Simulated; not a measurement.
# Gd4Fe2Si2, r2SCAN: a self-consistent calculation at fixed positions

Program: an electronic-structure code (development build), plane waves with its own PAW datasets. The cell is a known structure type with other elements put in, at an estimated volume. It was generated, and needn't be a real material.

## Input

Lengths are in Å, energies in eV and positions fractional. Keys for the starting density, mixing and convergence are left out.

```yaml
crystal:
  lattice:
    - [4.179812, 0.0, 0.0]
    - [2.089906, -8.481762, 0.0]
    - [0.0, 0.0, -5.251907]
  atoms:
    - { symbol: Gd, position: [0.074, 0.852, 0.718] }
    - { symbol: Gd, position: [0.926, 0.148, 0.218] }
    - { symbol: Gd, position: [0.294, 0.412, 0.736] }
    - { symbol: Gd, position: [0.706, 0.588, 0.236] }
    - { symbol: Fe, position: [0.678, 0.644, 0.75] }
    - { symbol: Fe, position: [0.322, 0.356, 0.25] }
    - { symbol: Si, position: [0.523, 0.954, 0.542] }
    - { symbol: Si, position: [0.477, 0.046, 0.042] }
kpoints:
  mp_grid: { grid: [5, 2, 4], shift: [0.5, 0.5, 0.5] }
magnetization:
  spin_polarized: false
scf:
  occupations: { method: fermi_dirac }
  lower_state_search: standard
hamiltonian:
  pseudopotentials: { kind: paw }
  xc: r2scan
basis:
  ecutwfc: 500
```

## Result

- Free energy: -47597.1072 eV per cell, -5949.6384 eV per atom (its zero depends on the PAW datasets)
- Energy extrapolated to zero smearing: -47596.8134 eV per cell
- Valence electrons: 112
- k-points at the start of the run: 10
- Spin: not polarised

Electrons near each atom are the smooth valence density's integral over a sphere (radii in Å: Gd 1.40, Fe 1.40, Si 1.40). The spheres may overlap, only waves up to 11 Å⁻¹ are summed, and the values aren't ionic charges.

| Atom | Electrons |
|---|---|
| Gd 1 | 16.19 |
| Gd 2 | 16.19 |
| Gd 3 | 15.93 |
| Gd 4 | 15.93 |
| Fe 5 | 15.73 |
| Fe 6 | 15.73 |
| Si 7 | 3.52 |
| Si 8 | 3.52 |

Long-wave Fourier components of the smooth valence density, as its integral over the cell times exp(-iG·r), in electrons:

| h k l | d, Å | Re | Im |
|---|---|---|---|
| 0 1 0 | 8.482 | -20.7 | 0.00 |
| 0 1 1 | 4.465 | -29.2 | -4.48 |
| 0 1 -1 | 4.465 | 29.2 | -4.48 |
| 0 2 0 | 4.241 | 1.91 | 0.00 |
| 1 0 0 | 4.058 | 0.52 | 0.00 |
| 1 1 0 | 4.058 | 0.52 | 0.00 |
| 1 2 0 | 3.361 | 42.4 | 0.00 |
| 1 -1 0 | 3.361 | 42.4 | 0.00 |
| 0 2 1 | 3.300 | -18.5 | -7.74 |
| 0 2 -1 | 3.300 | 18.5 | -7.74 |
| 1 0 1 | 3.211 | 9.46 | 3.47 |
| 1 0 -1 | 3.211 | -9.46 | 3.47 |
| 1 1 1 | 3.211 | -9.46 | -3.47 |
| 1 1 -1 | 3.211 | 9.46 | -3.47 |

This state isn't known to be the ground state.
